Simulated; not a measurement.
# Pt3S4Cs2, PBE: a self-consistent calculation at fixed positions

Program: an electronic-structure code (development build), plane waves with its own PAW datasets. The cell is strained, with displaced atoms. It was generated, and needn't be a real material.

## Input

Lengths are in Å, energies in eV and positions fractional. Keys for the starting density, mixing and convergence are left out.

```yaml
crystal:
  lattice:
    - [-5.528609, 0.001723, 3.254809]
    - [5.529091, -0.002439, 3.25563]
    - [-0.002364, 6.928831, 3.254457]
  atoms:
    - { symbol: Pt, position: [0.036875, 0.024784, 0.937819] }
    - { symbol: S, position: [0.729351, 0.021775, 0.209044] }
    - { symbol: S, position: [0.275761, 0.944207, 0.766587] }
    - { symbol: S, position: [0.899949, 0.236231, 0.832875] }
    - { symbol: S, position: [0.090582, 0.750896, 0.206639] }
    - { symbol: Pt, position: [0.004488, 0.523634, 0.008567] }
    - { symbol: Pt, position: [0.493599, 0.994946, 0.028938] }
    - { symbol: Cs, position: [0.679528, 0.662823, 0.656297] }
    - { symbol: Cs, position: [0.326443, 0.319426, 0.292844] }
kpoints:
  mp_grid: { grid: [4, 4, 3], shift: [0.0, 0.0, 0.5] }
magnetization:
  spin_polarized: false
scf:
  occupations: { method: fermi_dirac }
  lower_state_search: "off"
hamiltonian:
  pseudopotentials: { kind: paw }
  xc: pbe
basis:
  ecutwfc: 420
```

## Result

- Free energy: -52522.8805 eV per cell, -5835.8756 eV per atom (its zero depends on the PAW datasets)
- Energy extrapolated to zero smearing: -52522.8778 eV per cell
- Valence electrons: 96
- k-points at the start of the run: 26
- Spin: not polarised

Electrons near each atom are the smooth valence density's integral over a sphere (radii in Å: Pt 1.40, S 1.32, Cs 1.40). The spheres may overlap, only waves up to 11 Å⁻¹ are summed, and the values aren't ionic charges.

| Atom | Electrons |
|---|---|
| Pt 1 | 17.49 |
| S 2 | 5.45 |
| S 3 | 5.62 |
| S 4 | 6.01 |
| S 5 | 5.72 |
| Pt 6 | 17.07 |
| Pt 7 | 17.46 |
| Cs 8 | 6.69 |
| Cs 9 | 6.69 |

Long-wave Fourier components of the smooth valence density, as the integral over the cell of the density times exp(-iG·r), in electrons:

| h k l | d, Å | Re | Im |
|---|---|---|---|
| 0 0 1 | 6.929 | 47.2 | 1.06 |
| 1 -1 0 | 5.529 | -11.5 | -3.60 |
| 0 1 0 | 5.202 | 18.5 | 1.05 |
| 1 0 1 | 5.200 | 14.3 | 2.90 |
| 1 0 0 | 5.200 | 15.6 | -4.15 |
| 0 1 1 | 5.199 | 15.7 | 1.89 |
| 1 -1 1 | 4.323 | -19.3 | 6.22 |
| 1 -1 -1 | 4.320 | -22.2 | -8.21 |
| 0 1 -1 | 3.567 | 14.9 | -4.43 |
| 1 0 2 | 3.566 | 15.2 | 13.0 |
| 1 0 -1 | 3.566 | 17.1 | -9.68 |
| 0 1 2 | 3.565 | 15.0 | 6.62 |
| 0 0 2 | 3.465 | 16.9 | 1.56 |
| 1 1 1 | 3.255 | 6.86 | 6.03 |

This state isn't known to be the ground state.
